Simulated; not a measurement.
# Ba2I2F2, HSE06: a self-consistent calculation at fixed positions

Program: an electronic-structure code (development build), plane waves with its own PAW datasets. The cell is strained, with displaced atoms. It was generated, and needn't be a real material.

## Input

Lengths are in Å, energies in eV and positions fractional. Keys for the starting density, mixing and convergence are left out.

```yaml
crystal:
  lattice:
    - [4.546133, -0.062435, 0.088345]
    - [-0.062435, 4.499583, -0.000425]
    - [0.151139, -0.000727, 7.680497]
  atoms:
    - { symbol: Ba, position: [0.236502, 0.239658, 0.164142] }
    - { symbol: Ba, position: [0.764672, 0.738333, 0.837789] }
    - { symbol: I, position: [0.231347, 0.244554, 0.673482] }
    - { symbol: I, position: [0.764193, 0.75303, 0.337097] }
    - { symbol: F, position: [0.760473, 0.256967, 0.007194] }
    - { symbol: F, position: [0.247224, 0.756764, 0.016107] }
kpoints:
  mp_grid: { grid: [2, 2, 1], shift: [0, 0, 0] }
magnetization:
  spin_polarized: false
scf:
  occupations: { method: cold, width: 0.1138 }
hamiltonian:
  pseudopotentials: { kind: paw }
  xc: hse06
basis:
  ecutwfc: 420
```

## Result

The hybrid ran on the mesh above. Its free energy and density were then corrected to a 4×4×3 mesh, by adding the change that a PBE run showed between the two meshes.

- Free energy: -28572.0237 eV per cell, -4762.0039 eV per atom (its zero depends on the PAW datasets)
- Valence electrons: 68
- k-points at the start of the run: 4
- Spin: not polarised

Electrons near each atom are the smooth valence density's integral over a sphere (radii in Å: Ba 1.40, I 1.40, F 0.96). The spheres may overlap, only waves up to 11 Å⁻¹ are summed, and the values aren't ionic charges.

| Atom | Electrons |
|---|---|
| Ba 1 | 7.40 |
| Ba 2 | 7.37 |
| I 3 | 15.22 |
| I 4 | 15.22 |
| F 5 | 6.77 |
| F 6 | 6.77 |

Long-wave Fourier components of the smooth valence density, as the integral over the cell of the density times exp(-iG·r), in electrons:

| h k l | d, Å | Re | Im |
|---|---|---|---|
| 0 0 1 | 7.676 | 6.72 | -0.57 |
| 1 0 0 | 4.542 | 4.35 | 0.02 |
| 0 1 0 | 4.498 | 0.65 | 0.00 |
| 1 0 1 | 3.978 | 12.2 | -0.34 |
| 0 1 1 | 3.882 | 12.8 | -1.14 |
| 0 1 -1 | 3.880 | -13.5 | -0.28 |
| 1 0 -1 | 3.844 | -12.6 | -1.02 |
| 0 0 2 | 3.838 | -5.06 | -0.89 |
| 1 -1 0 | 3.241 | 17.8 | -0.64 |
| 1 1 0 | 3.153 | -17.1 | -1.70 |
| 1 -1 1 | 3.016 | -18.3 | 0.58 |
| 1 0 2 | 2.990 | -24.8 | 1.10 |
| 1 -1 -1 | 2.957 | -16.5 | -1.54 |
| 1 1 1 | 2.945 | 19.0 | -1.92 |

This state isn't known to be the ground state.
